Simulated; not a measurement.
# Y4F4S4, r2SCAN: a self-consistent calculation at fixed positions

Program: an electronic-structure code (development build), plane waves with its own PAW datasets. The cell is strained, with displaced atoms. It was generated, and needn't be a real material.

## Input

Lengths are in Å, energies in eV and positions fractional. Keys for the starting density, mixing and convergence are left out.

```yaml
crystal:
  lattice:
    - [3.869051, 0.064112, 0.092794]
    - [-1.879003, 3.541565, -0.109249]
    - [0.381821, -0.298626, 16.283254]
  atoms:
    - { symbol: "Y", position: [0.317701, 0.685281, 0.255985] }
    - { symbol: "Y", position: [0.656574, 0.360076, 0.748717] }
    - { symbol: F, position: [0.335262, 0.680116, 0.753201] }
    - { symbol: F, position: [0.670525, 0.346535, 0.253791] }
    - { symbol: S, position: [0.345407, 0.685798, 0.083582] }
    - { symbol: S, position: [0.653417, 0.329336, 0.586186] }
    - { symbol: S, position: [0.331043, 0.635695, 0.417659] }
    - { symbol: S, position: [0.615762, 0.327117, 0.921109] }
    - { symbol: F, position: [0.997571, 0.006136, 0.249381] }
    - { symbol: F, position: [0.974402, 0.985079, 0.752444] }
    - { symbol: "Y", position: [0.006736, 0.978014, 0.004813] }
    - { symbol: "Y", position: [0.00472, 0.998987, 0.499465] }
kpoints:
  mp_grid: { grid: [5, 5, 2], shift: [0.5, 0.5, 0.0] }
magnetization:
  spin_polarized: false
scf:
  occupations: { method: cold, width: 0.0167 }
hamiltonian:
  pseudopotentials: { kind: paw }
  xc: r2scan
basis:
  ecutwfc: 500
```

## Result

- Free energy: -22328.2603 eV per cell, -1860.6884 eV per atom (its zero depends on the PAW datasets)
- Energy extrapolated to zero smearing: -22328.2603 eV per cell
- Valence electrons: 96
- k-points at the start of the run: 26
- Spin: not polarised

Electrons near each atom are the smooth valence density's integral over a sphere (radii in Å: Y 1.40, F 0.96, S 1.32). The spheres may overlap, only waves up to 11 Å⁻¹ are summed, and the values aren't ionic charges.

| Atom | Electrons |
|---|---|
| Y 1 | 8.83 |
| Y 2 | 8.83 |
| F 3 | 6.80 |
| F 4 | 6.80 |
| S 5 | 5.54 |
| S 6 | 5.52 |
| S 7 | 5.55 |
| S 8 | 5.51 |
| F 9 | 6.80 |
| F 10 | 6.80 |
| Y 11 | 8.96 |
| Y 12 | 8.88 |

Long-wave Fourier components of the smooth valence density, as its integral over the cell times exp(-iG·r), in electrons:

| h k l | d, Å | Re | Im |
|---|---|---|---|
| 0 0 1 | 16.261 | -0.21 | -0.36 |
| 0 0 2 | 8.131 | -16.1 | 0.50 |
| 0 0 3 | 5.420 | 1.31 | -0.88 |
| 0 0 4 | 4.065 | 44.4 | -2.51 |
| 0 1 0 | 3.570 | 4.93 | 2.35 |
| 0 1 -1 | 3.515 | -4.13 | 1.92 |
| 0 1 1 | 3.461 | 5.98 | 0.62 |
| 1 0 0 | 3.447 | 4.12 | -0.49 |
| 1 0 1 | 3.389 | -6.66 | -2.08 |
| 1 0 -1 | 3.355 | 5.46 | 1.32 |
| 1 -1 0 | 3.352 | 6.65 | -2.49 |
| 1 -1 1 | 3.322 | 5.62 | 0.37 |
| 0 1 -2 | 3.315 | 8.54 | 0.19 |
| 0 0 5 | 3.252 | -0.66 | -0.81 |

This state isn't known to be the ground state.
